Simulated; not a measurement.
# Ga2Cu, PBE: a self-consistent calculation at fixed positions

Program: an electronic-structure code (development build), plane waves with its own PAW datasets. The cell is strained, with displaced atoms. It was generated, and needn't be a real material.

## Input

Lengths are in Å, energies in eV and positions fractional. Keys for the starting density, mixing and convergence are left out.

```yaml
crystal:
  lattice:
    - [2.79594, 0.00757, 0.023559]
    - [0.00757, 2.771919, -0.046598]
    - [0.048609, -0.096144, 5.69704]
  atoms:
    - { symbol: Ga, position: [0.481004, 0.482971, 0.312367] }
    - { symbol: Ga, position: [0.540634, 0.58002, 0.743856] }
    - { symbol: Cu, position: [0.926876, 0.02574, 0.98448] }
kpoints:
  mp_grid: { grid: [6, 6, 3], shift: [0.5, 0.5, 0.5] }
magnetization:
  spin_polarized: false
scf:
  occupations: { method: fermi_dirac }
  lower_state_search: "off"
hamiltonian:
  pseudopotentials: { kind: paw }
  xc: pbe
basis:
  ecutwfc: 420
```

## Result

- Free energy: -14190.7629 eV per cell, -4730.2543 eV per atom (its zero depends on the PAW datasets)
- Energy extrapolated to zero smearing: -14190.7462 eV per cell
- Valence electrons: 45
- k-points at the start of the run: 54
- Spin: not polarised

Electrons near each atom are the smooth valence density's integral over a sphere (radii in Å: Ga 1.40, Cu 1.40). The spheres may overlap, only waves up to 11 Å⁻¹ are summed, and the values aren't ionic charges.

| Atom | Electrons |
|---|---|
| Ga 1 | 12.06 |
| Ga 2 | 12.46 |
| Cu 3 | 18.97 |

Long-wave Fourier components of the smooth valence density, as its integral over the cell times exp(-iG·r), in electrons:

| h k l | d, Å | Re | Im |
|---|---|---|---|
| 0 0 1 | 5.694 | 12.5 | 2.58 |
| 0 0 2 | 2.847 | -1.06 | 8.32 |
| 1 0 0 | 2.796 | -4.50 | 7.45 |
| 0 1 0 | 2.771 | -2.39 | 1.01 |
| 1 0 1 | 2.527 | 11.7 | 6.97 |
| 0 1 -1 | 2.525 | 21.0 | -3.59 |
| 1 0 -1 | 2.493 | 18.7 | 5.40 |
| 0 1 1 | 2.459 | 11.7 | -0.29 |
| 0 1 -2 | 2.020 | 20.9 | -2.40 |
| 1 0 2 | 2.012 | 21.2 | 1.42 |
| 1 0 -2 | 1.978 | 21.5 | 6.04 |
| 1 1 0 | 1.974 | 22.4 | 0.12 |
| 1 -1 0 | 1.962 | 22.5 | 8.24 |
| 0 1 2 | 1.953 | 22.5 | -6.63 |

This state isn't known to be the ground state.
